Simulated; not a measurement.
# La4Ni2O8, PBE: a self-consistent calculation at fixed positions

Program: an electronic-structure code (development build), plane waves with its own PAW datasets. The cell matches entry 1533571 of the Crystallography Open Database, at 1.029 times its volume per atom.

## Input

Lengths are in Å, energies in eV and positions fractional. Keys for the starting density, mixing and convergence are left out.

```yaml
crystal:
  lattice:
    - [0.0, 0.0, 12.87422813]
    - [-3.92125433, 3.92125433, 0.0]
    - [1.96062716, 1.96062716, -6.43711407]
  atoms:
    - { symbol: La, position: [0.3618, 0.0, 0.0] }
    - { symbol: La, position: [0.8618, 0.5, 0.0] }
    - { symbol: La, position: [0.1382, 0.5, 0.0] }
    - { symbol: La, position: [0.6382, 0.0, 0.0] }
    - { symbol: Ni, position: [0.0, 0.0, 0.0] }
    - { symbol: Ni, position: [0.5, 0.5, 0.0] }
    - { symbol: O, position: [0.25, 0.25, 0.5] }
    - { symbol: O, position: [0.75, 0.75, 0.5] }
    - { symbol: O, position: [0.25, 0.75, 0.5] }
    - { symbol: O, position: [0.75, 0.25, 0.5] }
    - { symbol: O, position: [0.175, 0.0, 0.0] }
    - { symbol: O, position: [0.675, 0.5, 0.0] }
    - { symbol: O, position: [0.325, 0.5, 0.0] }
    - { symbol: O, position: [0.825, 0.0, 0.0] }
kpoints:
  mp_grid: { grid: [4, 3, 6], shift: [0.5, 0.5, 0.0] }
magnetization:
  spin_polarized: true
scf:
  occupations: { method: fermi_dirac }
hamiltonian:
  pseudopotentials: { kind: paw }
  xc: pbe
basis:
  ecutwfc: 420
```

## Result

- Free energy: -41235.6445 eV per cell, -2945.4032 eV per atom (its zero depends on the PAW datasets)
- Energy extrapolated to zero smearing: -41235.6374 eV per cell
- Valence electrons: 128
- k-points at the start of the run: 36 (the crystal's symmetry wasn't imposed)
- Spin: collinear
- Total spin moment of the cell: about 0.0 μB

Electrons near each atom are the smooth valence density's integral over a sphere (radii in Å: La 1.40, Ni 1.38, O 0.95). The spheres may overlap, only waves up to 11 Å⁻¹ are summed, and the values aren't ionic charges. The spin moments are the program's own, from other spheres that don't overlap.

| Atom | Electrons | Spin moment, μB |
|---|---|---|
| La 1 | 8.16 | -0.01 |
| La 2 | 8.16 | 0.01 |
| La 3 | 8.16 | 0.01 |
| La 4 | 8.16 | -0.01 |
| Ni 5 | 18.09 | -1.28 |
| Ni 6 | 18.09 | 1.28 |
| O 7 | 5.70 | 0.00 |
| O 8 | 5.70 | 0.00 |
| O 9 | 5.70 | 0.00 |
| O 10 | 5.70 | 0.00 |
| O 11 | 5.58 | -0.07 |
| O 12 | 5.58 | 0.07 |
| O 13 | 5.58 | 0.07 |
| O 14 | 5.58 | -0.07 |

Long-wave Fourier components of the smooth valence density, as its integral over the cell times exp(-iG·r), in electrons:

| h k l | d, Å | Re | Im |
|---|---|---|---|
| 2 0 -1 | 6.437 | 37.3 | 0.00 |
| 1 1 -1 | 3.751 | 24.5 | 0.00 |
| 1 -1 -1 | 3.751 | 24.5 | 0.00 |
| 1 -1 0 | 3.751 | 24.5 | 0.00 |
| 1 1 0 | 3.751 | 24.5 | 0.00 |
| 4 0 -2 | 3.219 | 24.0 | 0.00 |
| 3 1 -2 | 2.895 | 22.1 | 0.00 |
| 3 -1 -2 | 2.895 | 22.1 | 0.00 |
| 3 1 -1 | 2.895 | 22.1 | 0.00 |
| 3 -1 -1 | 2.895 | 22.1 | 0.00 |
| 0 2 0 | 2.773 | 40.1 | 0.00 |
| 0 0 1 | 2.773 | 40.1 | 0.00 |
| 2 -2 -1 | 2.546 | -2.66 | 0.00 |
| 2 2 -1 | 2.546 | -2.66 | 0.00 |

This state isn't known to be the ground state.
